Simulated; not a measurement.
# N2F6H6Ga2, PBE: a self-consistent calculation at fixed positions

Program: an electronic-structure code (development build), plane waves with its own PAW datasets. The cell is strained, with displaced atoms. It was generated, and needn't be a real material.

## Input

Lengths are in Å, energies in eV and positions fractional. Keys for the starting density, mixing and convergence are left out.

```yaml
crystal:
  lattice:
    - [-5.339269, 0.006768, 0.22028]
    - [0.006768, -5.451775, -0.071776]
    - [-0.202914, 2.790903, 4.978833]
  atoms:
    - { symbol: "N", position: [0.780418, 0.350624, 0.188085] }
    - { symbol: "N", position: [0.233512, 0.831902, 0.171462] }
    - { symbol: F, position: [0.720359, 0.963985, 0.419683] }
    - { symbol: F, position: [0.276015, 0.461002, 0.416369] }
    - { symbol: F, position: [0.496535, 0.400147, 0.809845] }
    - { symbol: F, position: [0.50074, 0.901995, 0.816319] }
    - { symbol: H, position: [0.710375, 0.551712, 0.274547] }
    - { symbol: H, position: [0.2689, 0.732861, 0.279162] }
    - { symbol: H, position: [0.28511, 0.052907, 0.286018] }
    - { symbol: H, position: [0.716974, 0.226204, 0.279038] }
    - { symbol: Ga, position: [0.751698, 0.145587, 0.800143] }
    - { symbol: Ga, position: [0.247385, 0.654548, 0.800478] }
    - { symbol: H, position: [0.926821, 0.37558, 0.233928] }
    - { symbol: H, position: [0.051911, 0.864285, 0.22942] }
    - { symbol: F, position: [0.009381, 0.389891, 0.771765] }
    - { symbol: F, position: [0.99345, 0.884323, 0.785521] }
kpoints:
  mp_grid: { grid: [4, 4, 4], shift: [0.5, 0.5, 0.5] }
magnetization:
  spin_polarized: false
scf:
  occupations: { method: fermi_dirac, width: 0.0302 }
  lower_state_search: "off"
hamiltonian:
  pseudopotentials: { kind: paw }
  xc: pbe
basis:
  ecutwfc: 420
```

## Result

- Free energy: -13285.2858 eV per cell, -830.3304 eV per atom (its zero depends on the PAW datasets)
- Energy extrapolated to zero smearing: -13285.2858 eV per cell
- Valence electrons: 84
- k-points at the start of the run: 32
- Spin: not polarised

Electrons near each atom are the smooth valence density's integral over a sphere (radii in Å: N 1.02, F 0.96, H 0.66, Ga 1.40). The spheres may overlap, only waves up to 11 Å⁻¹ are summed, and the values aren't ionic charges.

| Atom | Electrons |
|---|---|
| N 1 | 5.71 |
| N 2 | 5.58 |
| F 3 | 6.71 |
| F 4 | 6.72 |
| F 5 | 6.76 |
| F 6 | 6.78 |
| H 7 | 0.96 |
| H 8 | 0.92 |
| H 9 | 0.81 |
| H 10 | 0.83 |
| Ga 11 | 13.09 |
| Ga 12 | 13.49 |
| H 13 | 1.40 |
| H 14 | 1.03 |
| F 15 | 6.77 |
| F 16 | 6.78 |

Long-wave Fourier components of the smooth valence density, as its integral over the cell times exp(-iG·r), in electrons:

| h k l | d, Å | Re | Im |
|---|---|---|---|
| 1 0 0 | 5.326 | 0.08 | -0.24 |
| 0 0 1 | 4.929 | 6.18 | 26.5 |
| 0 1 -1 | 4.824 | 0.93 | 0.40 |
| 0 1 0 | 4.718 | -0.09 | 0.62 |
| 1 0 1 | 3.774 | 0.42 | -0.20 |
| 1 -1 1 | 3.650 | -20.2 | -16.8 |
| 1 1 0 | 3.600 | 19.6 | 17.9 |
| 1 1 -1 | 3.505 | 21.1 | -16.3 |
| 1 0 -1 | 3.479 | -0.18 | -0.67 |
| 1 -1 0 | 3.466 | -20.4 | 17.5 |
| 0 1 -2 | 2.847 | 1.28 | -0.70 |
| 0 1 1 | 2.782 | 0.29 | 1.60 |
| 0 2 -1 | 2.725 | -13.5 | 1.61 |
| 2 0 0 | 2.663 | -13.2 | 0.22 |

This state isn't known to be the ground state.
